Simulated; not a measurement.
# Se2Fe2Ir, PBEsol +U: a self-consistent calculation at fixed positions

Program: an electronic-structure code (development build), plane waves with its own PAW datasets. The cell is a crystal's, with a point defect. It was generated, and needn't be a real material.

## Input

Lengths are in Å, energies in eV and positions fractional. Keys for the starting density, mixing and convergence are left out.

```yaml
crystal:
  lattice:
    - [4.091147, 0.003479, 0.074191]
    - [0.003479, 3.974696, -0.072768]
    - [0.108197, -0.106121, 5.942936]
  atoms:
    - { symbol: Se, position: [0.986863, 0.486238, 0.261504] }
    - { symbol: Se, position: [0.480673, 0.955087, 0.755717] }
    - { symbol: Fe, position: [0.051553, 0.046492, 0.980563], spin: 4.0 }
    - { symbol: Fe, position: [0.47197, 0.501936, 0.016098], spin: -4.0 }
    - { symbol: Ir, position: [0.475278, 0.052831, 0.297453], spin: 1.0 }
kpoints:
  mp_grid: { grid: [5, 5, 3], shift: [0.0, 0.0, 0.0] }
magnetization:
  spin_polarized: true
scf:
  occupations: { method: fermi_dirac }
hamiltonian:
  pseudopotentials: { kind: paw }
  xc: pbesol
  hubbard:
    projectors: atomic
    sites:
      - { species: Fe, l: d, u_eff: 5.41 }
      - { species: Ir, l: d, u_eff: 1.7 }
    double_counting: amf
basis:
  ecutwfc: 420
```

## Result

- Free energy: -31546.7351 eV per cell, -6309.3470 eV per atom (its zero depends on the PAW datasets)
- Energy extrapolated to zero smearing: -31546.6784 eV per cell
- Valence electrons: 81
- k-points at the start of the run: 38
- Spin: collinear
- Total spin moment of the cell: about -0.6 μB

Electrons near each atom are the smooth valence density's integral over a sphere (radii in Å: Se 1.40, Fe 1.40, Ir 1.40). The spheres may overlap, only waves up to 11 Å⁻¹ are summed, and the values aren't ionic charges. The spin moments are the program's own, from other spheres that don't overlap.

| Atom | Electrons | Spin moment, μB |
|---|---|---|
| Se 1 | 15.11 | -0.02 |
| Se 2 | 15.20 | -0.06 |
| Fe 3 | 15.79 | 0.43 |
| Fe 4 | 15.72 | -0.73 |
| Ir 5 | 15.86 | -0.15 |

Long-wave Fourier components of the smooth valence density, as its integral over the cell times exp(-iG·r), in electrons:

| h k l | d, Å | Re | Im |
|---|---|---|---|
| 0 0 1 | 5.937 | 23.9 | -13.7 |
| 1 0 0 | 4.089 | -12.9 | -8.96 |
| 0 1 0 | 3.973 | 10.8 | -5.23 |
| 1 0 1 | 3.426 | 2.43 | -15.7 |
| 0 1 -1 | 3.358 | 5.00 | -17.4 |
| 1 0 -1 | 3.312 | 0.42 | 4.40 |
| 0 1 1 | 3.248 | -9.28 | 13.0 |
| 0 0 2 | 2.969 | -7.48 | 8.17 |
| 1 1 0 | 2.853 | -9.37 | -8.84 |
| 1 -1 0 | 2.846 | -7.20 | -1.03 |
| 1 -1 1 | 2.619 | 18.0 | 10.4 |
| 1 1 -1 | 2.572 | 16.7 | -13.3 |
| 1 1 1 | 2.571 | 25.7 | 3.72 |
| 1 -1 -1 | 2.516 | 27.3 | -4.43 |

A later search on this cell and these settings reached a state 4.5 meV per atom lower, so the state above isn't the ground state.
